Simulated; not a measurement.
# Ni2Bi4S8K2, r2SCAN: a self-consistent calculation at fixed positions

Program: an electronic-structure code (development build), plane waves with its own PAW datasets. The cell is a known structure type with other elements put in, then strained and with its atoms displaced. It was generated, and needn't be a real material.

## Input

Lengths are in Å, energies in eV and positions fractional. Keys for the starting density, mixing and convergence are left out.

```yaml
crystal:
  lattice:
    - [4.062931, -0.012083, -0.000184]
    - [2.052123, -6.872739, -0.003144]
    - [0.000652, -0.00632, -14.353045]
  atoms:
    - { symbol: Ni, position: [0.127122, 0.692821, 0.524473] }
    - { symbol: Ni, position: [0.821806, 0.282913, 0.024649] }
    - { symbol: Bi, position: [0.42173, 0.234175, 0.825833] }
    - { symbol: Bi, position: [0.585427, 0.793591, 0.33318] }
    - { symbol: S, position: [0.251546, 0.458628, 0.371849] }
    - { symbol: S, position: [0.77667, 0.511676, 0.848921] }
    - { symbol: S, position: [0.227913, 0.448696, 0.650103] }
    - { symbol: S, position: [0.728538, 0.539212, 0.134215] }
    - { symbol: Bi, position: [0.757766, 0.717594, 0.702395] }
    - { symbol: Bi, position: [0.343778, 0.28567, 0.197876] }
    - { symbol: S, position: [0.01479, 0.958763, 0.764821] }
    - { symbol: S, position: [0.988979, 0.036216, 0.283991] }
    - { symbol: K, position: [0.071178, 0.77032, 0.999286] }
    - { symbol: K, position: [0.898951, 0.249009, 0.507084] }
    - { symbol: S, position: [0.417173, 0.143398, 0.00143] }
    - { symbol: S, position: [0.539559, 0.880683, 0.518307] }
kpoints:
  mp_grid: { grid: [5, 3, 2], shift: [0.5, 0.5, 0.0] }
magnetization:
  spin_polarized: false
scf:
  occupations: { method: cold, width: 0.127 }
  lower_state_search: "off"
hamiltonian:
  pseudopotentials: { kind: paw }
  xc: r2scan
basis:
  ecutwfc: 500
```

## Result

- Free energy: -71673.3233 eV per cell, -4479.5827 eV per atom (its zero depends on the PAW datasets)
- Energy extrapolated to zero smearing: -71673.3281 eV per cell
- Valence electrons: 162
- k-points at the start of the run: 16
- Spin: not polarised

Electrons near each atom are the smooth valence density's integral over a sphere (radii in Å: Ni 1.38, Bi 1.40, S 1.32, K 1.40). The spheres may overlap, only waves up to 11 Å⁻¹ are summed, and the values aren't ionic charges.

| Atom | Electrons |
|---|---|
| Ni 1 | 17.34 |
| Ni 2 | 17.59 |
| Bi 3 | 12.64 |
| Bi 4 | 12.58 |
| S 5 | 5.21 |
| S 6 | 5.34 |
| S 7 | 5.43 |
| S 8 | 5.27 |
| Bi 9 | 12.90 |
| Bi 10 | 12.59 |
| S 11 | 5.38 |
| S 12 | 5.31 |
| K 13 | 7.82 |
| K 14 | 7.86 |
| S 15 | 5.46 |
| S 16 | 5.30 |

Long-wave Fourier components of the smooth valence density, as its integral over the cell times exp(-iG·r), in electrons:

| h k l | d, Å | Re | Im |
|---|---|---|---|
| 0 0 1 | 14.353 | -1.07 | 2.49 |
| 0 0 2 | 7.176 | 9.17 | -2.48 |
| 0 1 0 | 6.867 | -12.3 | -2.88 |
| 0 1 1 | 6.196 | -7.26 | -42.0 |
| 0 1 -1 | 6.192 | 9.23 | -37.5 |
| 0 1 2 | 4.964 | -4.89 | 10.1 |
| 0 1 -2 | 4.959 | -4.49 | -11.3 |
| 0 0 3 | 4.784 | 1.05 | -3.60 |
| 0 1 3 | 3.927 | 4.46 | 13.6 |
| 0 1 -3 | 3.924 | 7.48 | 10.5 |
| 1 1 0 | 3.902 | -6.86 | 10.8 |
| 1 0 0 | 3.890 | 6.82 | 4.79 |
| 1 1 1 | 3.766 | -1.95 | -12.0 |
| 1 1 -1 | 3.765 | 15.8 | -4.80 |

This state isn't known to be the ground state.
